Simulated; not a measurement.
# MnVO2, PBE: a self-consistent calculation at fixed positions

Program: an electronic-structure code (development build), plane waves with its own PAW datasets. The cell is a known structure type with other elements put in, at an estimated volume. It was generated, and needn't be a real material.

## Input

Lengths are in Å, energies in eV and positions fractional. Keys for the starting density, mixing and convergence are left out.

```yaml
crystal:
  lattice:
    - [0.0, 2.93062032, 0.0]
    - [2.80969607, -1.46530966, 0.0]
    - [1.51074269, 0.0, -5.79981209]
  atoms:
    - { symbol: Mn, position: [0.5, 0.0, 0.5], spin: 4.5, spin_axis: [1.0, 0.0, 0.0] }
    - { symbol: V, position: [0.0, 0.0, 0.0], spin: 2, spin_axis: [1.0, 0.0, 0.0] }
    - { symbol: O, position: [0.416, 0.832, 0.857] }
    - { symbol: O, position: [0.584, 0.168, 0.143] }
kpoints:
  mp_grid: { grid: [7, 7, 3], shift: [0.0, 0.5, 0.5] }
magnetization:
  noncollinear: true
  spin_orbit: false
  spin_spiral: { q: [0.0, 0.0, 0.5] }
scf:
  occupations: { method: fermi_dirac }
hamiltonian:
  pseudopotentials: { kind: paw }
  xc: pbe
basis:
  ecutwfc: 420
```

## Result

- Free energy: -7946.0070 eV per cell, -1986.5018 eV per atom (its zero depends on the PAW datasets)
- Energy extrapolated to zero smearing: -7945.9537 eV per cell
- Valence electrons: 40
- k-points at the start of the run: 44
- Spin: spinor wavefunctions

Electrons near each atom are the smooth valence density's integral over a sphere (radii in Å: Mn 1.40, V 1.40, O 0.95). The spheres may overlap, only waves up to 11 Å⁻¹ are summed, and the values aren't ionic charges. The spin moments are the program's own, under a smooth weight round each atom that overlaps its neighbours', so an atom can show some of a neighbour's spin and they needn't add up to the total. Each is in the spiral's frame at its atom.

| Atom | Electrons | Spin moment (x, y, z), μB |
|---|---|---|
| Mn 1 | 14.14 | 3.43, 0.00, 0.00 |
| V 2 | 13.83 | 1.44, 0.00, 0.00 |
| O 3 | 5.85 | 0.28, 0.02, 0.00 |
| O 4 | 5.85 | 0.28, -0.02, 0.00 |

Long-wave Fourier components of the smooth valence density, as its integral over the cell times exp(-iG·r), in electrons:

| h k l | d, Å | Re | Im |
|---|---|---|---|
| 0 0 1 | 5.800 | 4.78 | 0.00 |
| 0 0 2 | 2.900 | 16.4 | 0.00 |
| 0 1 1 | 2.742 | -5.08 | 0.00 |
| 0 1 0 | 2.719 | 21.6 | 0.00 |
| 1 0 0 | 2.580 | -8.86 | 0.00 |
| 1 -1 0 | 2.580 | -8.86 | 0.00 |
| 1 0 1 | 2.469 | 15.0 | 0.00 |
| 1 -1 -1 | 2.469 | 15.0 | 0.00 |
| 0 1 2 | 2.293 | 8.31 | 0.00 |
| 1 -1 1 | 2.259 | 8.37 | 0.00 |
| 1 0 -1 | 2.259 | 8.37 | 0.00 |
| 0 1 -1 | 2.253 | 5.14 | 0.00 |
| 1 -1 -2 | 2.053 | 2.45 | 0.00 |
| 1 0 2 | 2.053 | 2.45 | 0.00 |

This state isn't known to be the ground state.
